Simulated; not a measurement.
# S4Tl2In2, revPBE: a self-consistent calculation at fixed positions

Program: an electronic-structure code (development build), plane waves with its own PAW datasets. The cell is strained, with displaced atoms. It was generated, and needn't be a real material.

## Input

Lengths are in Å, energies in eV and positions fractional. Keys for the starting density, mixing and convergence are left out.

```yaml
crystal:
  lattice:
    - [3.835923, -0.01727, 0.036988]
    - [-1.932917, 3.348367, 0.00036]
    - [0.143701, 0.084581, 14.250699]
  atoms:
    - { symbol: S, position: [0.34845, 0.642584, 0.576742] }
    - { symbol: S, position: [0.65635, 0.328173, 0.098465] }
    - { symbol: S, position: [0.323806, 0.653402, 0.908131] }
    - { symbol: S, position: [0.712996, 0.372867, 0.399876] }
    - { symbol: Tl, position: [0.409666, 0.663058, 0.249355] }
    - { symbol: Tl, position: [0.715313, 0.367986, 0.740345] }
    - { symbol: In, position: [0.02247, 0.960741, 0.980701] }
    - { symbol: In, position: [0.041929, 0.045506, 0.505832] }
kpoints:
  mp_grid: { grid: [5, 5, 2], shift: [0.5, 0.0, 0.5] }
magnetization:
  spin_polarized: false
scf:
  occupations: { method: fermi_dirac, width: 0.0335 }
  lower_state_search: "off"
hamiltonian:
  pseudopotentials: { kind: paw }
  xc: revpbe
basis:
  ecutwfc: 420
```

## Result

- Free energy: -37737.4817 eV per cell, -4717.1852 eV per atom (its zero depends on the PAW datasets)
- Energy extrapolated to zero smearing: -37737.4804 eV per cell
- Valence electrons: 76
- k-points at the start of the run: 25
- Spin: not polarised

Electrons near each atom are the smooth valence density's integral over a sphere (radii in Å: S 1.32, Tl 1.40, In 1.40). The spheres may overlap, only waves up to 11 Å⁻¹ are summed, and the values aren't ionic charges.

| Atom | Electrons |
|---|---|
| S 1 | 5.55 |
| S 2 | 5.27 |
| S 3 | 5.51 |
| S 4 | 5.33 |
| Tl 5 | 11.20 |
| Tl 6 | 11.18 |
| In 7 | 11.56 |
| In 8 | 11.63 |

Long-wave Fourier components of the smooth valence density, as the integral over the cell of the density times exp(-iG·r), in electrons:

| h k l | d, Å | Re | Im |
|---|---|---|---|
| 0 0 1 | 14.248 | -1.03 | 0.96 |
| 0 0 2 | 7.124 | 8.44 | 0.95 |
| 0 0 3 | 4.749 | -0.06 | 4.98 |
| 0 0 4 | 3.562 | 23.1 | 3.99 |
| 0 1 0 | 3.340 | -0.92 | 0.65 |
| 1 -1 0 | 3.339 | 5.55 | -1.11 |
| 1 0 0 | 3.313 | 2.11 | 0.32 |
| 0 1 1 | 3.260 | 7.61 | 4.42 |
| 1 -1 1 | 3.259 | 7.38 | -5.59 |
| 1 0 1 | 3.243 | -5.44 | 5.84 |
| 0 1 -1 | 3.243 | -5.35 | 3.85 |
| 1 -1 -1 | 3.243 | -8.81 | -0.89 |
| 1 0 -1 | 3.211 | 5.11 | -5.59 |
| 0 1 2 | 3.037 | 18.3 | 0.77 |

This state isn't known to be the ground state.
